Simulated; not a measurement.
# Lu4H8, r2SCAN: a self-consistent calculation at fixed positions

Program: an electronic-structure code (development build), plane waves with its own PAW datasets. The cell is a slab in vacuum. It was generated, and needn't be a real material.

## Input

Lengths are in Å, energies in eV and positions fractional. Keys for the starting density, mixing and convergence are left out.

```yaml
crystal:
  lattice:
    - [3.462316, 0.0, 0.0]
    - [1.751873, -3.097953, 0.0]
    - [0.0, 0.0, 27.4776386]
  atoms:
    - { symbol: Lu, position: [0.139816, 0.159493, 0.33789187] }
    - { symbol: Lu, position: [0.444971, 0.472513, 0.44149605] }
    - { symbol: Lu, position: [0.762449, 0.737688, 0.55334293] }
    - { symbol: Lu, position: [0.104085, 0.010702, 0.66379216] }
    - { symbol: H, position: [0.482409, 0.487569, 0.36209549] }
    - { symbol: H, position: [0.797863, 0.744516, 0.47053741] }
    - { symbol: H, position: [0.106474, 0.084233, 0.58060978] }
    - { symbol: H, position: [0.394828, 0.390866, 0.69065755] }
    - { symbol: H, position: [0.821714, 0.810652, 0.30934245] }
    - { symbol: H, position: [0.149641, 0.122998, 0.42054804] }
    - { symbol: H, position: [0.428152, 0.425237, 0.52650917] }
    - { symbol: H, position: [0.741309, 0.739806, 0.63330221] }
kpoints:
  mp_grid: { grid: [6, 6, 1], shift: [0.5, 0.5, 0.0] }
magnetization:
  spin_polarized: false
scf:
  occupations: { method: fermi_dirac }
  lower_state_search: "off"
hamiltonian:
  pseudopotentials: { kind: paw }
  xc: r2scan
efield:
  axis: 3
  dipole_correction: true
basis:
  ecutwfc: 500
```

## Result

- Free energy: -59109.6538 eV per cell, -4925.8045 eV per atom (its zero depends on the PAW datasets)
- Energy extrapolated to zero smearing: -59109.6074 eV per cell
- Valence electrons: 108
- k-points at the start of the run: 18
- Spin: not polarised

Electrons near each atom are the smooth valence density's integral over a sphere (radii in Å: Lu 1.40, H 0.66). The spheres may overlap, only waves up to 11 Å⁻¹ are summed, and the values aren't ionic charges.

| Atom | Electrons |
|---|---|
| Lu 1 | 22.89 |
| Lu 2 | 22.95 |
| Lu 3 | 22.92 |
| Lu 4 | 22.88 |
| H 5 | 0.73 |
| H 6 | 0.71 |
| H 7 | 0.71 |
| H 8 | 0.69 |
| H 9 | 0.69 |
| H 10 | 0.73 |
| H 11 | 0.71 |
| H 12 | 0.71 |

Long-wave Fourier components of the smooth valence density, as its integral over the cell times exp(-iG·r), in electrons:

| h k l | d, Å | Re | Im |
|---|---|---|---|
| 0 0 1 | 27.478 | -78.3 | -0.65 |
| 0 0 2 | 13.739 | 16.1 | 1.47 |
| 0 0 3 | 9.159 | 25.5 | -1.87 |
| 0 0 4 | 6.869 | -20.1 | 1.01 |
| 0 0 5 | 5.495 | -9.74 | 1.09 |
| 0 0 6 | 4.580 | 20.9 | -3.24 |
| 0 0 7 | 3.925 | 5.46 | 4.15 |
| 0 0 8 | 3.435 | -47.7 | -3.80 |
| 0 1 0 | 3.098 | 7.52 | -0.94 |
| 0 1 1 | 3.078 | -13.8 | 6.69 |
| 0 1 -1 | 3.078 | 21.2 | -17.7 |
| 0 0 9 | 3.053 | 68.7 | 3.37 |
| 1 1 0 | 3.031 | 4.89 | -18.4 |
| 0 1 2 | 3.022 | -1.18 | 0.55 |

This state isn't known to be the ground state.
